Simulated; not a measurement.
# Na2S4Sb2, r2SCAN: a self-consistent calculation at fixed positions

Program: an electronic-structure code (development build), plane waves with its own PAW datasets. The cell is a crystal's, with a point defect. It was generated, and needn't be a real material.

## Input

Lengths are in Å, energies in eV and positions fractional. Keys for the starting density, mixing and convergence are left out.

```yaml
crystal:
  lattice:
    - [5.852783, -0.034918, -0.044917]
    - [-0.04205, 5.815367, 0.059916]
    - [-2.759019, -2.646958, 5.714733]
  atoms:
    - { symbol: Na, position: [0.352441, 0.611612, 0.709529] }
    - { symbol: Na, position: [0.630752, 0.3973, 0.247754] }
    - { symbol: S, position: [0.244951, 0.105244, 0.681625] }
    - { symbol: S, position: [0.753862, 0.917626, 0.315447] }
    - { symbol: Sb, position: [0.072038, 0.883266, 0.253975] }
    - { symbol: S, position: [0.939479, 0.061725, 0.731213] }
    - { symbol: S, position: [0.119976, 0.322547, 0.254343] }
    - { symbol: Sb, position: [0.891283, 0.64793, 0.781089] }
kpoints:
  mp_grid: { grid: [4, 4, 3], shift: [0.0, 0.0, 0.0] }
magnetization:
  spin_polarized: false
scf:
  occupations: { method: gaussian, width: 0.0228 }
  lower_state_search: "off"
hamiltonian:
  pseudopotentials: { kind: paw }
  xc: r2scan
basis:
  ecutwfc: 500
```

## Result

- Free energy: -19598.9962 eV per cell, -2449.8745 eV per atom (its zero depends on the PAW datasets)
- Energy extrapolated to zero smearing: -19598.9962 eV per cell
- Valence electrons: 72
- k-points at the start of the run: 26
- Spin: not polarised

Electrons near each atom are the smooth valence density's integral over a sphere (radii in Å: Na 1.40, S 1.32, Sb 1.40). The spheres may overlap, only waves up to 11 Å⁻¹ are summed, and the values aren't ionic charges.

| Atom | Electrons |
|---|---|
| Na 1 | 8.35 |
| Na 2 | 8.22 |
| S 3 | 5.62 |
| S 4 | 5.68 |
| Sb 5 | 13.51 |
| S 6 | 5.45 |
| S 7 | 5.26 |
| Sb 8 | 13.16 |

Long-wave Fourier components of the smooth valence density, as the integral over the cell of the density times exp(-iG·r), in electrons:

| h k l | d, Å | Re | Im |
|---|---|---|---|
| 0 0 1 | 5.720 | -4.35 | -0.68 |
| 0 1 0 | 5.292 | -0.97 | 11.9 |
| 1 0 0 | 5.249 | 18.2 | 0.27 |
| 1 0 -1 | 5.171 | -0.48 | 3.33 |
| 0 1 -1 | 5.071 | 5.43 | 10.9 |
| 1 -1 0 | 4.152 | 13.3 | -14.2 |
| 1 1 -1 | 4.093 | -4.80 | 14.2 |
| 1 1 0 | 3.410 | 10.2 | 4.48 |
| 1 -1 -1 | 3.400 | 5.68 | -1.13 |
| 1 -1 1 | 3.321 | -9.13 | -6.67 |
| 0 1 1 | 3.268 | -10.4 | -7.97 |
| 1 1 -2 | 3.252 | -6.86 | 3.02 |
| 1 0 1 | 3.222 | 4.49 | 2.54 |
| 1 0 -2 | 3.168 | -2.99 | -5.52 |

This state isn't known to be the ground state.
